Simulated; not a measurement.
# Zn2Mg, r2SCAN: a self-consistent calculation at fixed positions

Program: an electronic-structure code (development build), plane waves with its own PAW datasets. The cell is a crystal's, with a point defect. It was generated, and needn't be a real material.

## Input

Lengths are in Å, energies in eV and positions fractional. Keys for the starting density, mixing and convergence are left out.

```yaml
crystal:
  lattice:
    - [0.023902, 3.552608, 3.582765]
    - [3.444394, 0.071036, 3.535631]
    - [3.50964, 3.57072, 0.00579]
  atoms:
    - { symbol: Zn, position: [0.247732, 0.230426, 0.266639] }
    - { symbol: Zn, position: [0.742425, 0.761986, 0.751052] }
    - { symbol: Mg, position: [0.484992, 0.493822, 0.523378] }
kpoints:
  mp_grid: { grid: [5, 5, 5], shift: [0.0, 0.0, 0.0] }
magnetization:
  spin_polarized: false
scf:
  occupations: { method: tetrahedron }
  lower_state_search: "off"
hamiltonian:
  pseudopotentials: { kind: paw }
  xc: r2scan
basis:
  ecutwfc: 500
```

## Result

- Free energy: -8576.1154 eV per cell, -2858.7051 eV per atom (its zero depends on the PAW datasets)
- Valence electrons: 34
- k-points at the start of the run: 63
- Spin: not polarised

Electrons near each atom are the smooth valence density's integral over a sphere (radii in Å: Zn 1.40, Mg 1.40). The spheres may overlap, only waves up to 11 Å⁻¹ are summed, and the values aren't ionic charges.

| Atom | Electrons |
|---|---|
| Zn 1 | 10.90 |
| Zn 2 | 10.90 |
| Mg 3 | 8.74 |

Long-wave Fourier components of the smooth valence density, as its integral over the cell times exp(-iG·r), in electrons:

| h k l | d, Å | Re | Im |
|---|---|---|---|
| 1 1 1 | 4.098 | -8.57 | 0.11 |
| 0 0 1 | 4.090 | -8.77 | 1.22 |
| 1 0 0 | 4.059 | -8.17 | -0.76 |
| 0 1 0 | 3.988 | -5.91 | -0.26 |
| 1 1 0 | 3.556 | -10.7 | 0.01 |
| 1 0 1 | 3.525 | -10.7 | 0.05 |
| 0 1 1 | 3.464 | -10.6 | -0.24 |
| 2 1 1 | 2.523 | 21.7 | 0.98 |
| 1 1 2 | 2.503 | 21.5 | -1.89 |
| 1 0 -1 | 2.496 | 21.3 | 2.85 |
| 0 1 -1 | 2.485 | 21.2 | 2.37 |
| 1 2 1 | 2.466 | 21.2 | 0.50 |
| 1 -1 0 | 2.440 | 21.1 | 0.46 |
| 2 1 0 | 2.148 | -6.72 | -1.43 |

This state isn't known to be the ground state.
